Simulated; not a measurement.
# Ca6Au2S4, LDA: a self-consistent calculation at fixed positions

Program: an electronic-structure code (development build), plane waves with its own PAW datasets. The cell is a known structure type with other elements put in, then strained and with its atoms displaced. It was generated, and needn't be a real material.

## Input

Lengths are in Å, energies in eV and positions fractional. Keys for the starting density, mixing and convergence are left out.

```yaml
crystal:
  lattice:
    - [0.032882, 0.073242, 7.22373]
    - [6.708789, 0.446132, 0.030199]
    - [3.774388, 6.606822, -3.530961]
  atoms:
    - { symbol: Ca, position: [0.443047, 0.79679, 0.452049] }
    - { symbol: Ca, position: [0.061004, 0.266823, 0.531799] }
    - { symbol: Ca, position: [0.534153, 0.21799, 0.553158] }
    - { symbol: Ca, position: [0.977434, 0.777039, 0.388015] }
    - { symbol: Ca, position: [0.254762, 0.552545, 0.959431] }
    - { symbol: Ca, position: [0.7038, 0.535042, 0.97904] }
    - { symbol: Au, position: [0.009763, 0.074296, 0.99898] }
    - { symbol: Au, position: [0.502555, 0.010331, 0.024718] }
    - { symbol: S, position: [0.158409, 0.170381, 0.333296] }
    - { symbol: S, position: [0.841927, 0.894003, 0.674702] }
    - { symbol: S, position: [0.381704, 0.400124, 0.729713] }
    - { symbol: S, position: [0.600274, 0.578135, 0.262644] }
kpoints:
  mp_grid: { grid: [3, 3, 3], shift: [0.0, 0.0, 0.0] }
magnetization:
  spin_polarized: false
scf:
  occupations: { method: fermi_dirac }
hamiltonian:
  pseudopotentials: { kind: paw }
  xc: lda
basis:
  ecutwfc: 420
```

## Result

- Free energy: -39855.9318 eV per cell, -3321.3276 eV per atom (its zero depends on the PAW datasets)
- Energy extrapolated to zero smearing: -39855.8139 eV per cell
- Valence electrons: 122
- k-points at the start of the run: 14
- Spin: not polarised

Electrons near each atom are the smooth valence density's integral over a sphere (radii in Å: Ca 1.40, Au 1.40, S 1.32). The spheres may overlap, only waves up to 11 Å⁻¹ are summed, and the values aren't ionic charges.

| Atom | Electrons |
|---|---|
| Ca 1 | 8.52 |
| Ca 2 | 8.67 |
| Ca 3 | 8.62 |
| Ca 4 | 8.47 |
| Ca 5 | 8.40 |
| Ca 6 | 8.40 |
| Au 7 | 17.72 |
| Au 8 | 17.88 |
| S 9 | 5.42 |
| S 10 | 5.28 |
| S 11 | 5.47 |
| S 12 | 5.37 |

Long-wave Fourier components of the smooth valence density, as its integral over the cell times exp(-iG·r), in electrons:

| h k l | d, Å | Re | Im |
|---|---|---|---|
| 0 0 1 | 6.376 | 13.7 | -2.72 |
| 1 0 0 | 6.338 | -4.82 | -4.69 |
| 0 1 1 | 6.259 | 19.5 | -6.28 |
| 1 0 -1 | 6.233 | -2.74 | 4.15 |
| 0 1 0 | 5.606 | 18.4 | -6.24 |
| 1 1 0 | 4.915 | -1.27 | -5.31 |
| 1 -1 -1 | 4.880 | 4.24 | 2.55 |
| 1 1 1 | 4.122 | -8.24 | -3.78 |
| 1 -1 -2 | 4.044 | -14.9 | 3.72 |
| 0 1 2 | 3.823 | 5.19 | -16.2 |
| 1 -1 0 | 3.726 | 11.3 | 6.03 |
| 1 1 -1 | 3.697 | 15.7 | -8.18 |
| 1 0 1 | 3.695 | -2.07 | 1.20 |
| 1 0 -2 | 3.633 | -7.37 | -11.7 |

This state isn't known to be the ground state.
